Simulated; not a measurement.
# P2Br10, RPBE with spin-orbit coupling: a self-consistent calculation at fixed positions

Program: an electronic-structure code (development build), plane waves with its own PAW datasets. The cell is a known structure type with other elements put in, at an estimated volume. It was generated, and needn't be a real material.

## Input

Lengths are in Å, energies in eV and positions fractional. Keys for the starting density, mixing and convergence are left out.

```yaml
crystal:
  lattice:
    - [7.5592, 0.0, 0.0]
    - [-3.7796, 6.546461, 0.0]
    - [0.0, 0.0, 8.095167]
  atoms:
    - { symbol: P, position: [0.6667, 0.3333, 0.75] }
    - { symbol: P, position: [0.3334, 0.6667, 0.25] }
    - { symbol: Br, position: [0.84346, 0.68692, 0.75] }
    - { symbol: Br, position: [0.15654, 0.84346, 0.25] }
    - { symbol: Br, position: [0.31308, 0.15654, 0.75] }
    - { symbol: Br, position: [0.15654, 0.31308, 0.25] }
    - { symbol: Br, position: [0.84346, 0.15654, 0.75] }
    - { symbol: Br, position: [0.68692, 0.84346, 0.25] }
    - { symbol: Br, position: [0.6667, 0.3333, 0.4561] }
    - { symbol: Br, position: [0.3334, 0.6667, 0.9561] }
    - { symbol: Br, position: [0.6667, 0.3333, 0.0439] }
    - { symbol: Br, position: [0.3333, 0.6666, 0.5439] }
kpoints:
  mp_grid: { grid: [3, 3, 3], shift: [0.0, 0.0, 0.0] }
magnetization:
  noncollinear: true
  spin_orbit: true
scf:
  occupations: { method: methfessel_paxton, width: 0.237 }
hamiltonian:
  pseudopotentials: { kind: paw_fr }
  xc: rpbe
basis:
  ecutwfc: 420
```

## Result

- Free energy: -29418.2419 eV per cell, -2451.5202 eV per atom (its zero depends on the PAW datasets)
- Energy extrapolated to zero smearing: -29418.2524 eV per cell
- Valence electrons: 80
- k-points at the start of the run: 14
- Spin: spinor wavefunctions, with every site's spin moment under 0.01 μB

Electrons near each atom are the smooth valence density's integral over a sphere (radii in Å: P 1.39, Br 1.40). The spheres may overlap, only waves up to 11 Å⁻¹ are summed, and the values aren't ionic charges.

| Atom | Electrons |
|---|---|
| P 1 | 4.65 |
| P 2 | 4.65 |
| Br 3 | 6.04 |
| Br 4 | 6.04 |
| Br 5 | 6.04 |
| Br 6 | 6.04 |
| Br 7 | 6.04 |
| Br 8 | 6.04 |
| Br 9 | 6.05 |
| Br 10 | 6.05 |
| Br 11 | 6.05 |
| Br 12 | 6.05 |

Long-wave Fourier components of the smooth valence density, as its integral over the cell times exp(-iG·r), in electrons:

| h k l | d, Å | Re | Im |
|---|---|---|---|
| 0 1 0 | 6.546 | -7.21 | 0.00 |
| 1 0 0 | 6.546 | -7.21 | 0.00 |
| 1 -1 0 | 6.546 | -7.21 | 0.00 |
| 0 1 1 | 5.090 | 8.35 | 0.00 |
| 0 1 -1 | 5.090 | -8.35 | 0.00 |
| 1 0 1 | 5.090 | -8.35 | 0.00 |
| 1 0 -1 | 5.090 | 8.35 | 0.00 |
| 1 -1 1 | 5.090 | 8.35 | 0.00 |
| 1 -1 -1 | 5.090 | -8.35 | 0.00 |
| 0 0 2 | 4.048 | -15.1 | 0.00 |
| 1 1 0 | 3.780 | 12.4 | 0.00 |
| 1 -2 0 | 3.780 | 12.4 | -0.01 |
| 2 -1 0 | 3.780 | 12.4 | -0.01 |
| 0 1 2 | 3.443 | -8.94 | 0.00 |

This state isn't known to be the ground state.
